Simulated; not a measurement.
# BaErO3, r2SCANh: a self-consistent calculation at fixed positions

Program: an electronic-structure code (development build), plane waves with its own PAW datasets. The cell is a known structure type with other elements put in, at an estimated volume. It was generated, and needn't be a real material.

## Input

Lengths are in Å, energies in eV and positions fractional. Keys for the starting density, mixing and convergence are left out.

```yaml
crystal:
  lattice:
    - [4.332072, 0.0, 0.0]
    - [0.0, 4.332072, 0.0]
    - [0.0, 0.0, 4.332072]
  atoms:
    - { symbol: Ba, position: [0.0, 0.0, 0.0] }
    - { symbol: Er, position: [0.5, 0.5, 0.5], spin: 3.0 }
    - { symbol: O, position: [0.5, 0.5, 0.0] }
    - { symbol: O, position: [0.0, 0.5, 0.5] }
    - { symbol: O, position: [0.5, 0.0, 0.5] }
kpoints:
  mp_grid: { grid: [4, 4, 4], shift: [0, 0, 0] }
magnetization:
  spin_polarized: true
scf:
  occupations: { method: fermi_dirac }
hamiltonian:
  pseudopotentials: { kind: paw }
  xc: r2scanh
basis:
  ecutwfc: 500
```

## Result

- Free energy: -19774.6856 eV per cell, -3954.9371 eV per atom (its zero depends on the PAW datasets)
- Energy extrapolated to zero smearing: -19774.6638 eV per cell
- Valence electrons: 50
- k-points at the start of the run: 10
- Spin: collinear
- Total spin moment of the cell: about 4.0 μB

Electrons near each atom are the smooth valence density's integral over a sphere (radii in Å: Ba 1.40, Er 1.40, O 0.95). The spheres may overlap, only waves up to 11 Å⁻¹ are summed, and the values aren't ionic charges. The spin moments are the program's own, from other spheres that don't overlap.

| Atom | Electrons | Spin moment, μB |
|---|---|---|
| Ba 1 | 7.31 | -0.01 |
| Er 2 | 20.23 | 3.16 |
| O 3 | 5.67 | 0.28 |
| O 4 | 5.67 | 0.28 |
| O 5 | 5.67 | 0.28 |

Long-wave Fourier components of the smooth valence density, as its integral over the cell times exp(-iG·r), in electrons:

| h k l | d, Å | Re | Im |
|---|---|---|---|
| 0 0 1 | 4.332 | -17.1 | 0.00 |
| 0 1 0 | 4.332 | -17.1 | 0.00 |
| 1 0 0 | 4.332 | -17.1 | 0.00 |
| 0 1 1 | 3.063 | 13.4 | 0.00 |
| 0 1 -1 | 3.063 | 13.5 | 0.00 |
| 1 0 1 | 3.063 | 13.4 | 0.00 |
| 1 0 -1 | 3.063 | 13.5 | 0.00 |
| 1 1 0 | 3.063 | 13.5 | 0.00 |
| 1 -1 0 | 3.063 | 13.4 | 0.00 |
| 1 1 1 | 2.501 | 1.56 | 0.00 |
| 1 1 -1 | 2.501 | 1.51 | 0.00 |
| 1 -1 1 | 2.501 | 1.56 | 0.00 |
| 1 -1 -1 | 2.501 | 1.56 | 0.00 |
| 0 0 2 | 2.166 | 22.5 | 0.00 |

This state isn't known to be the ground state. A hybrid can settle in a wrong state on a partly filled d or f shell, so these values are doubtful.
